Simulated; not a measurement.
# Tb2Si2Te2, PBE: a self-consistent calculation at fixed positions

Program: an electronic-structure code (development build), plane waves with its own PAW datasets. The cell is a known structure type with other elements put in, then strained and with its atoms displaced. It was generated, and needn't be a real material.

## Input

Lengths are in Å, energies in eV and positions fractional. Keys for the starting density, mixing and convergence are left out.

```yaml
crystal:
  lattice:
    - [3.82983, 0.10359, -0.135758]
    - [0.10359, 3.816462, 0.007025]
    - [-0.359926, 0.018625, 10.106964]
  atoms:
    - { symbol: Tb, position: [0.01562, 0.49585, 0.192995] }
    - { symbol: Tb, position: [0.561623, 0.934225, 0.783306] }
    - { symbol: Si, position: [0.947596, 0.082357, 0.96909] }
    - { symbol: Si, position: [0.480357, 0.55952, 0.001486] }
    - { symbol: Te, position: [0.000969, 0.524846, 0.625358] }
    - { symbol: Te, position: [0.512775, 0.978611, 0.374315] }
kpoints:
  mp_grid: { grid: [5, 5, 2], shift: [0.5, 0.0, 0.0] }
magnetization:
  spin_polarized: false
scf:
  occupations: { method: fermi_dirac }
  lower_state_search: "off"
hamiltonian:
  pseudopotentials: { kind: paw }
  xc: pbe
basis:
  ecutwfc: 420
```

## Result

- Free energy: -35111.1887 eV per cell, -5851.8648 eV per atom (its zero depends on the PAW datasets)
- Energy extrapolated to zero smearing: -35110.4410 eV per cell
- Valence electrons: 78
- k-points at the start of the run: 26
- Spin: not polarised

Electrons near each atom are the smooth valence density's integral over a sphere (radii in Å: Tb 1.40, Si 1.40, Te 1.40). The spheres may overlap, only waves up to 11 Å⁻¹ are summed, and the values aren't ionic charges.

| Atom | Electrons |
|---|---|
| Tb 1 | 16.96 |
| Tb 2 | 17.14 |
| Si 3 | 3.48 |
| Si 4 | 3.40 |
| Te 5 | 14.14 |
| Te 6 | 14.06 |

Long-wave Fourier components of the smooth valence density, as its integral over the cell times exp(-iG·r), in electrons:

| h k l | d, Å | Re | Im |
|---|---|---|---|
| 0 0 1 | 10.088 | -4.19 | 1.40 |
| 0 0 2 | 5.044 | -21.0 | -2.93 |
| 1 0 0 | 3.818 | 0.86 | 5.05 |
| 0 1 0 | 3.812 | -1.23 | 8.15 |
| 1 0 -1 | 3.658 | 7.53 | 8.89 |
| 0 1 1 | 3.574 | -7.75 | 7.76 |
| 0 1 -1 | 3.558 | 3.28 | -10.6 |
| 1 0 1 | 3.490 | -3.62 | -7.91 |
| 0 0 3 | 3.363 | -1.28 | -3.47 |
| 1 0 -2 | 3.154 | 4.74 | 28.5 |
| 0 1 2 | 3.051 | -2.93 | 27.3 |
| 0 1 -2 | 3.032 | 0.55 | -35.7 |
| 1 0 2 | 2.945 | -2.48 | -32.8 |
| 1 1 0 | 2.774 | -37.4 | 1.08 |

This state isn't known to be the ground state.
